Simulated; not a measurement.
# Ag5Ba2LaS6, a composed functional: a self-consistent calculation at fixed positions

Program: an electronic-structure code (development build), plane waves with its own PAW datasets. The cell is strained, with displaced atoms. It was generated, and needn't be a real material.

## Input

Lengths are in Å, energies in eV and positions fractional. Keys for the starting density, mixing and convergence are left out.

```yaml
crystal:
  lattice:
    - [-0.104568, 4.312197, -0.089712]
    - [7.040275, -2.328059, -0.041343]
    - [1.083249, 0.21378, -11.557994]
  atoms:
    - { symbol: Ag, position: [0.023505, 0.047556, 0.747593] }
    - { symbol: Ag, position: [0.998163, 0.969678, 0.254819] }
    - { symbol: Ag, position: [0.997456, 0.010592, 0.009467] }
    - { symbol: Ba, position: [0.245532, 0.485706, 0.296332] }
    - { symbol: Ba, position: [0.715184, 0.497983, 0.704012] }
    - { symbol: La, position: [0.499453, 0.996371, 0.495776] }
    - { symbol: S, position: [0.134999, 0.325317, 0.890913] }
    - { symbol: S, position: [0.843621, 0.715495, 0.095426] }
    - { symbol: S, position: [0.100181, 0.253532, 0.5421] }
    - { symbol: S, position: [0.8528, 0.722015, 0.453704] }
    - { symbol: Ag, position: [0.345833, 0.683901, 0.962448] }
    - { symbol: Ag, position: [0.615809, 0.285787, 0.032885] }
    - { symbol: S, position: [0.4106, 0.828142, 0.73072] }
    - { symbol: S, position: [0.613614, 0.181618, 0.260715] }
kpoints:
  mp_grid: { grid: [5, 3, 2], shift: [0.5, 0.5, 0.5] }
magnetization:
  spin_polarized: false
scf:
  occupations: { method: fermi_dirac }
  lower_state_search: "off"
hamiltonian:
  pseudopotentials: { kind: paw }
  xc:
    exchange: { pbe: { weight: 1.0, kappa: 0.924, mu: 0.1555 } }
    correlation: { pbe: { weight: 1.0, beta: 0.0431 } }
basis:
  ecutwfc: 420
```

## Result

- Free energy: -61123.3823 eV per cell, -4365.9559 eV per atom (its zero depends on the PAW datasets)
- Energy extrapolated to zero smearing: -61123.3823 eV per cell
- Valence electrons: 162
- k-points at the start of the run: 15
- Spin: not polarised

Electrons near each atom are the smooth valence density's integral over a sphere (radii in Å: Ag 1.40, Ba 1.40, La 1.40, S 1.32). The spheres may overlap, only waves up to 11 Å⁻¹ are summed, and the values aren't ionic charges.

| Atom | Electrons |
|---|---|
| Ag 1 | 17.98 |
| Ag 2 | 18.01 |
| Ag 3 | 18.25 |
| Ba 4 | 7.35 |
| Ba 5 | 7.35 |
| La 6 | 8.19 |
| S 7 | 5.30 |
| S 8 | 5.42 |
| S 9 | 5.34 |
| S 10 | 5.30 |
| Ag 11 | 17.93 |
| Ag 12 | 17.93 |
| S 13 | 5.30 |
| S 14 | 5.34 |

Long-wave Fourier components of the smooth valence density, as the integral over the cell of the density times exp(-iG·r), in electrons:

| h k l | d, Å | Re | Im |
|---|---|---|---|
| 0 0 1 | 11.536 | 35.2 | -0.59 |
| 0 1 0 | 6.942 | 33.5 | -4.35 |
| 0 1 1 | 6.251 | -0.46 | -4.61 |
| 0 0 2 | 5.768 | 11.1 | -0.21 |
| 0 1 -1 | 5.685 | -0.15 | 1.09 |
| 0 1 2 | 4.690 | -20.5 | -3.37 |
| 0 1 -2 | 4.220 | -4.33 | 4.82 |
| 1 -1 0 | 4.175 | 27.2 | 2.21 |
| 1 0 0 | 4.052 | 22.1 | -2.69 |
| 1 -1 1 | 3.937 | -5.51 | -0.29 |
| 1 -1 -1 | 3.915 | 13.7 | 1.56 |
| 1 0 1 | 3.911 | 7.29 | -3.76 |
| 0 0 3 | 3.845 | 35.7 | -2.50 |
| 1 0 -1 | 3.741 | -7.14 | -0.64 |

This state isn't known to be the ground state.
